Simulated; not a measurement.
# PrO3Co, PBE: a self-consistent calculation at fixed positions

Program: an electronic-structure code (development build), plane waves with its own PAW datasets. The cell matches entry 4124853 of the Crystallography Open Database, at 0.981 times its volume per atom.

## Input

Lengths are in Å, energies in eV and positions fractional. Keys for the starting density, mixing and convergence are left out.

```yaml
crystal:
  lattice:
    - [3.75565, 0.0, 0.0]
    - [0.0, 3.75565, 0.0]
    - [0.0, 0.0, 3.75565]
  atoms:
    - { symbol: Pr, position: [0.0, 0.0, 0.0] }
    - { symbol: O, position: [0.5, 0.5, 0.0] }
    - { symbol: O, position: [0.0, 0.5, 0.5] }
    - { symbol: O, position: [0.5, 0.0, 0.5] }
    - { symbol: Co, position: [0.5, 0.5, 0.5] }
kpoints:
  mp_grid: { grid: [5, 5, 5], shift: [0.0, 0.0, 0.0] }
magnetization:
  spin_polarized: false
scf:
  occupations: { method: methfessel_paxton, width: 0.0437 }
  lower_state_search: "off"
hamiltonian:
  pseudopotentials: { kind: paw }
  xc: pbe
basis:
  ecutwfc: 420
```

## Result

- Free energy: -13765.4150 eV per cell, -2753.0830 eV per atom (its zero depends on the PAW datasets)
- Energy extrapolated to zero smearing: -13765.4146 eV per cell
- Valence electrons: 48
- k-points at the start of the run: 10
- Spin: not polarised

Electrons near each atom are the smooth valence density's integral over a sphere (radii in Å: Pr 1.40, O 0.95, Co 1.39). The spheres may overlap, only waves up to 11 Å⁻¹ are summed, and the values aren't ionic charges.

| Atom | Electrons |
|---|---|
| Pr 1 | 10.31 |
| O 2 | 5.71 |
| O 3 | 5.71 |
| O 4 | 5.71 |
| Co 5 | 18.32 |

Long-wave Fourier components of the smooth valence density, as the integral over the cell of the density times exp(-iG·r), in electrons:

| h k l | d, Å | Re | Im |
|---|---|---|---|
| 0 0 1 | 3.756 | -11.5 | 0.00 |
| 0 1 0 | 3.756 | -11.5 | 0.00 |
| 1 0 0 | 3.756 | -11.5 | 0.00 |
| 0 1 1 | 2.656 | 12.2 | 0.00 |
| 0 1 -1 | 2.656 | 12.2 | 0.00 |
| 1 0 1 | 2.656 | 12.2 | 0.00 |
| 1 0 -1 | 2.656 | 12.2 | 0.00 |
| 1 1 0 | 2.656 | 12.2 | 0.00 |
| 1 -1 0 | 2.656 | 12.2 | 0.00 |
| 1 1 1 | 2.168 | 2.85 | 0.00 |
| 1 1 -1 | 2.168 | 2.85 | 0.00 |
| 1 -1 1 | 2.168 | 2.85 | 0.00 |
| 1 -1 -1 | 2.168 | 2.85 | 0.00 |
| 0 0 2 | 1.878 | 19.2 | 0.00 |

This state isn't known to be the ground state. Spin polarisation was switched off, and a magnetic state may lie much lower.
